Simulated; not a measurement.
# Mo4Se2, a composed functional: a self-consistent calculation at fixed positions

Program: an electronic-structure code (development build), plane waves with its own PAW datasets. The cell is a known structure type with other elements put in, at an estimated volume. It was generated, and needn't be a real material.

## Input

Lengths are in Å, energies in eV and positions fractional. Keys for the starting density, mixing and convergence are left out.

```yaml
crystal:
  lattice:
    - [0.0, 3.972925, 3.972925]
    - [3.972925, 0.0, 3.972925]
    - [3.972925, 3.972925, 0.0]
  atoms:
    - { symbol: Mo, position: [0.625, 0.625, 0.625] }
    - { symbol: Mo, position: [0.125, 0.625, 0.625] }
    - { symbol: Mo, position: [0.625, 0.625, 0.125] }
    - { symbol: Mo, position: [0.625, 0.125, 0.625] }
    - { symbol: Se, position: [0.0, 0.0, 0.0] }
    - { symbol: Se, position: [0.25, 0.25, 0.25] }
kpoints:
  mp_grid: { grid: [2, 2, 2], shift: [0, 0, 0] }
magnetization:
  spin_polarized: false
scf:
  occupations: { method: gaussian, width: 0.1245 }
hamiltonian:
  pseudopotentials: { kind: paw }
  xc: { preset: r2scan0, exx: 0.082 }
basis:
  ecutwfc: 500
```

## Result

The hybrid ran on the mesh above. Its free energy and density were then corrected to a 4×4×4 mesh, by adding the change that an r2SCAN run showed between the two meshes.

- Free energy: -30817.6260 eV per cell, -5136.2710 eV per atom (its zero depends on the PAW datasets)
- Valence electrons: 88
- k-points at the start of the run: 3
- Spin: not polarised

Electrons near each atom are the smooth valence density's integral over a sphere (radii in Å: Mo 1.40, Se 1.40). The spheres may overlap, only waves up to 11 Å⁻¹ are summed, and the values aren't ionic charges.

| Atom | Electrons |
|---|---|
| Mo 1 | 12.48 |
| Mo 2 | 12.48 |
| Mo 3 | 12.48 |
| Mo 4 | 12.48 |
| Se 5 | 14.67 |
| Se 6 | 14.67 |

Long-wave Fourier components of the smooth valence density, as its integral over the cell times exp(-iG·r), in electrons:

| h k l | d, Å | Re | Im |
|---|---|---|---|
| 0 0 1 | 4.588 | -1.73 | 1.73 |
| 0 1 0 | 4.588 | -1.73 | 1.73 |
| 1 0 0 | 4.588 | -1.73 | 1.73 |
| 1 1 1 | 4.588 | -1.73 | -1.73 |
| 0 1 -1 | 2.809 | 20.9 | 0.00 |
| 1 0 -1 | 2.809 | 20.9 | 0.00 |
| 1 1 2 | 2.809 | 20.9 | 0.00 |
| 1 2 1 | 2.809 | 20.9 | 0.00 |
| 1 -1 0 | 2.809 | 20.9 | 0.00 |
| 2 1 1 | 2.809 | 20.9 | 0.00 |
| 0 1 2 | 2.396 | 17.2 | 17.2 |
| 0 2 1 | 2.396 | 17.2 | 17.2 |
| 1 0 2 | 2.396 | 17.2 | 17.2 |
| 1 1 -1 | 2.396 | 17.2 | -17.2 |

This state isn't known to be the ground state.
